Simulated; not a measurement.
# Al2F6, a composed functional: a self-consistent calculation at fixed positions

Program: an electronic-structure code (development build), plane waves with its own PAW datasets. The cell matches entry 1000467 of the Crystallography Open Database, at 1.036 times its volume per atom.

## Input

Lengths are in Å, energies in eV and positions fractional. Keys for the starting density, mixing and convergence are left out.

```yaml
crystal:
  lattice:
    - [4.988341, 0.0, 0.0]
    - [-2.494171, 4.320032, 0.0]
    - [-2.494171, 1.440007, 4.1974]
  atoms:
    - { symbol: Al, position: [0.0, 0.0, 0.0] }
    - { symbol: Al, position: [0.5, 0.5, 0.5] }
    - { symbol: F, position: [0.6775, 0.75, 0.75] }
    - { symbol: F, position: [0.25, 0.1775, 0.75] }
    - { symbol: F, position: [0.8225, 0.3225, 0.75] }
    - { symbol: F, position: [0.3225, 0.25, 0.25] }
    - { symbol: F, position: [0.75, 0.8225, 0.25] }
    - { symbol: F, position: [0.1775, 0.6775, 0.25] }
kpoints:
  mp_grid: { grid: [3, 3, 3], shift: [0, 0, 0] }
magnetization:
  spin_polarized: false
scf:
  occupations: { method: fermi_dirac }
hamiltonian:
  pseudopotentials: { kind: paw }
  xc: { exchange: pbe, correlation: pbe, exx: { coeff: 0.091 } }
basis:
  ecutwfc: 420
```

## Result

The hybrid ran on the mesh above. Its free energy and density were then corrected to a 5×5×4 mesh, by adding the change that a PBE run showed between the two meshes.

- Free energy: -5937.1793 eV per cell, -742.1474 eV per atom (its zero depends on the PAW datasets)
- Valence electrons: 48
- k-points at the start of the run: 6
- Spin: not polarised

Electrons near each atom are the smooth valence density's integral over a sphere (radii in Å: Al 1.40, F 0.96). The spheres may overlap, only waves up to 11 Å⁻¹ are summed, and the values aren't ionic charges.

| Atom | Electrons |
|---|---|
| Al 1 | 4.40 |
| Al 2 | 4.40 |
| F 3 | 6.83 |
| F 4 | 6.83 |
| F 5 | 6.83 |
| F 6 | 6.83 |
| F 7 | 6.83 |
| F 8 | 6.83 |

Long-wave Fourier components of the smooth valence density, as its integral over the cell times exp(-iG·r), in electrons:

| h k l | d, Å | Re | Im |
|---|---|---|---|
| 0 1 1 | 3.562 | 10.7 | 0.00 |
| 1 0 -1 | 3.562 | 10.7 | 0.00 |
| 1 -1 0 | 3.562 | 10.7 | 0.00 |
| 1 -1 -2 | 2.544 | -7.70 | 0.00 |
| 0 1 -1 | 2.544 | -7.70 | 0.00 |
| 1 0 1 | 2.544 | -7.70 | 0.00 |
| 1 1 0 | 2.494 | -11.4 | 0.00 |
| 1 -2 -1 | 2.494 | -11.4 | 0.00 |
| 2 -1 -1 | 2.494 | -11.4 | 0.00 |
| 1 -2 -2 | 2.144 | -14.4 | 0.00 |
| 1 1 1 | 2.144 | 14.4 | 0.00 |
| 1 1 -1 | 2.144 | -14.4 | 0.00 |
| 1 -2 0 | 2.144 | 14.4 | 0.00 |
| 2 -1 -2 | 2.144 | 14.4 | 0.00 |

This state isn't known to be the ground state.
